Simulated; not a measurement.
# Si2Ir2, a composed functional: a self-consistent calculation at fixed positions

Program: an electronic-structure code (development build), plane waves with its own PAW datasets. The cell is a crystal's, with a point defect. It was generated, and needn't be a real material.

## Input

Lengths are in Å, energies in eV and positions fractional. Keys for the starting density, mixing and convergence are left out.

```yaml
crystal:
  lattice:
    - [-0.022024, 4.164335, 0.030916]
    - [4.065679, -0.022024, 0.016002]
    - [2.002017, 2.032882, -5.051013]
  atoms:
    - { symbol: Si, position: [0.386174, 0.37044, 0.271304] }
    - { symbol: Si, position: [0.605107, 0.612461, 0.723847] }
    - { symbol: Ir, position: [0.72863, 0.240382, 0.51941] }
    - { symbol: Ir, position: [0.259285, 0.730639, 0.503607] }
kpoints:
  mp_grid: { grid: [5, 5, 4], shift: [0.5, 0.0, 0.0] }
magnetization:
  spin_polarized: false
scf:
  occupations: { method: fermi_dirac }
  lower_state_search: "off"
hamiltonian:
  pseudopotentials: { kind: paw }
  xc: { exchange: { b88: 0.61, pbe: 0.39 }, correlation: lda }
basis:
  ecutwfc: 420
```

## Result

- Free energy: -25403.1564 eV per cell, -6350.7891 eV per atom (its zero depends on the PAW datasets)
- Energy extrapolated to zero smearing: -25403.1376 eV per cell
- Valence electrons: 42
- k-points at the start of the run: 51
- Spin: not polarised

Electrons near each atom are the smooth valence density's integral over a sphere (radii in Å: Si 1.40, Ir 1.40). The spheres may overlap, only waves up to 11 Å⁻¹ are summed, and the values aren't ionic charges.

| Atom | Electrons |
|---|---|
| Si 1 | 3.86 |
| Si 2 | 4.23 |
| Ir 3 | 16.31 |
| Ir 4 | 16.31 |

Long-wave Fourier components of the smooth valence density, as the integral over the cell of the density times exp(-iG·r), in electrons:

| h k l | d, Å | Re | Im |
|---|---|---|---|
| 0 0 1 | 5.074 | -28.6 | 2.02 |
| 1 0 0 | 3.873 | -5.22 | -0.16 |
| 1 0 1 | 3.832 | -0.64 | -0.13 |
| 0 1 0 | 3.784 | -3.29 | -0.20 |
| 0 1 1 | 3.764 | 0.01 | -0.11 |
| 1 -1 0 | 2.925 | -17.3 | 0.98 |
| 1 1 1 | 2.893 | -17.4 | -0.89 |
| 1 0 -1 | 2.645 | 3.73 | 0.31 |
| 0 1 -1 | 2.611 | 0.86 | 0.01 |
| 1 0 2 | 2.606 | 1.32 | 0.07 |
| 0 1 2 | 2.590 | -0.99 | 0.22 |
| 1 -1 -1 | 2.539 | 16.1 | 0.30 |
| 0 0 2 | 2.537 | 15.1 | -2.41 |
| 1 1 0 | 2.531 | 16.4 | 2.10 |

This state isn't known to be the ground state.
